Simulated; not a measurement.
# Mo2O12Co2Sr4, r2SCAN: a self-consistent calculation at fixed positions

Program: an electronic-structure code (development build), plane waves with its own PAW datasets. The cell is a slab in vacuum. It was generated, and needn't be a real material.

## Input

Lengths are in Å, energies in eV and positions fractional. Keys for the starting density, mixing and convergence are left out.

```yaml
crystal:
  lattice:
    - [5.699988, 0.0, 0.0]
    - [0.067631, -7.926762, 0.0]
    - [0.0, 0.0, 21.49308279]
  atoms:
    - { symbol: Mo, position: [0.348001, 0.381507, 0.47051553] }
    - { symbol: Mo, position: [0.8731, 0.883927, 0.60392159] }
    - { symbol: O, position: [0.365762, 0.638593, 0.47042759] }
    - { symbol: O, position: [0.915766, 0.118503, 0.59786673] }
    - { symbol: O, position: [0.67899, 0.377144, 0.40266674] }
    - { symbol: O, position: [0.156588, 0.864933, 0.5408475] }
    - { symbol: O, position: [0.405853, 0.116193, 0.46617807] }
    - { symbol: O, position: [0.900898, 0.654446, 0.60452393] }
    - { symbol: O, position: [0.604836, 0.872207, 0.40930568] }
    - { symbol: O, position: [0.107872, 0.373426, 0.5324895] }
    - { symbol: O, position: [0.11852, 0.884652, 0.39547607] }
    - { symbol: O, position: [0.608866, 0.399103, 0.5323916] }
    - { symbol: O, position: [0.111626, 0.369684, 0.40327405] }
    - { symbol: O, position: [0.639616, 0.888719, 0.53398538] }
    - { symbol: Co, position: [0.377477, 0.879727, 0.45979383] }
    - { symbol: Co, position: [0.881781, 0.377515, 0.60112066] }
    - { symbol: Sr, position: [0.88063, 0.629132, 0.47126389] }
    - { symbol: Sr, position: [0.352989, 0.142748, 0.58934861] }
    - { symbol: Sr, position: [0.891698, 0.117962, 0.47449292] }
    - { symbol: Sr, position: [0.376749, 0.625442, 0.5892532] }
kpoints:
  mp_grid: { grid: [3, 3, 1], shift: [0.5, 0.0, 0.0] }
magnetization:
  spin_polarized: false
scf:
  occupations: { method: methfessel_paxton, width: 0.0233 }
  lower_state_search: "off"
hamiltonian:
  pseudopotentials: { kind: paw }
  xc: r2scan
efield:
  axis: 3
  dipole_correction: true
  amplitude: 0.127
basis:
  ecutwfc: 500
```

## Result

- Free energy: -41238.5920 eV per cell, -2061.9296 eV per atom (its zero depends on the PAW datasets)
- Energy extrapolated to zero smearing: -41238.5914 eV per cell
- Valence electrons: 174
- k-points at the start of the run: 5
- Spin: not polarised

Electrons near each atom are the smooth valence density's integral over a sphere (radii in Å: Mo 1.40, O 0.95, Co 1.39, Sr 1.40). The spheres may overlap, only waves up to 11 Å⁻¹ are summed, and the values aren't ionic charges.

| Atom | Electrons |
|---|---|
| Mo 1 | 12.88 |
| Mo 2 | 13.20 |
| O 3 | 5.68 |
| O 4 | 5.74 |
| O 5 | 5.35 |
| O 6 | 5.64 |
| O 7 | 5.64 |
| O 8 | 5.72 |
| O 9 | 5.52 |
| O 10 | 5.76 |
| O 11 | 5.35 |
| O 12 | 5.70 |
| O 13 | 5.47 |
| O 14 | 5.63 |
| Co 15 | 17.57 |
| Co 16 | 16.44 |
| Sr 17 | 7.96 |
| Sr 18 | 8.04 |
| Sr 19 | 7.98 |
| Sr 20 | 8.05 |

Long-wave Fourier components of the smooth valence density, as the integral over the cell of the density times exp(-iG·r), in electrons:

| h k l | d, Å | Re | Im |
|---|---|---|---|
| 0 0 1 | 21.493 | -154 | 14.6 |
| 0 0 2 | 10.746 | 104 | -20.4 |
| 0 1 0 | 7.927 | 1.35 | 1.11 |
| 0 1 1 | 7.437 | 0.80 | -3.70 |
| 0 1 -1 | 7.437 | -3.47 | 1.38 |
| 0 0 3 | 7.164 | -42.6 | 13.9 |
| 0 1 2 | 6.379 | -2.71 | 6.04 |
| 0 1 -2 | 6.379 | 5.47 | -3.21 |
| 1 0 0 | 5.700 | 5.46 | -3.04 |
| 1 0 1 | 5.509 | -13.5 | 20.2 |
| 1 0 -1 | 5.509 | 11.2 | -8.76 |
| 0 0 4 | 5.373 | -7.74 | 1.99 |
| 0 1 3 | 5.315 | 3.96 | -7.68 |
| 0 1 -3 | 5.315 | -6.99 | 3.80 |

This state isn't known to be the ground state. Spin polarisation was switched off, and a magnetic state may lie much lower.
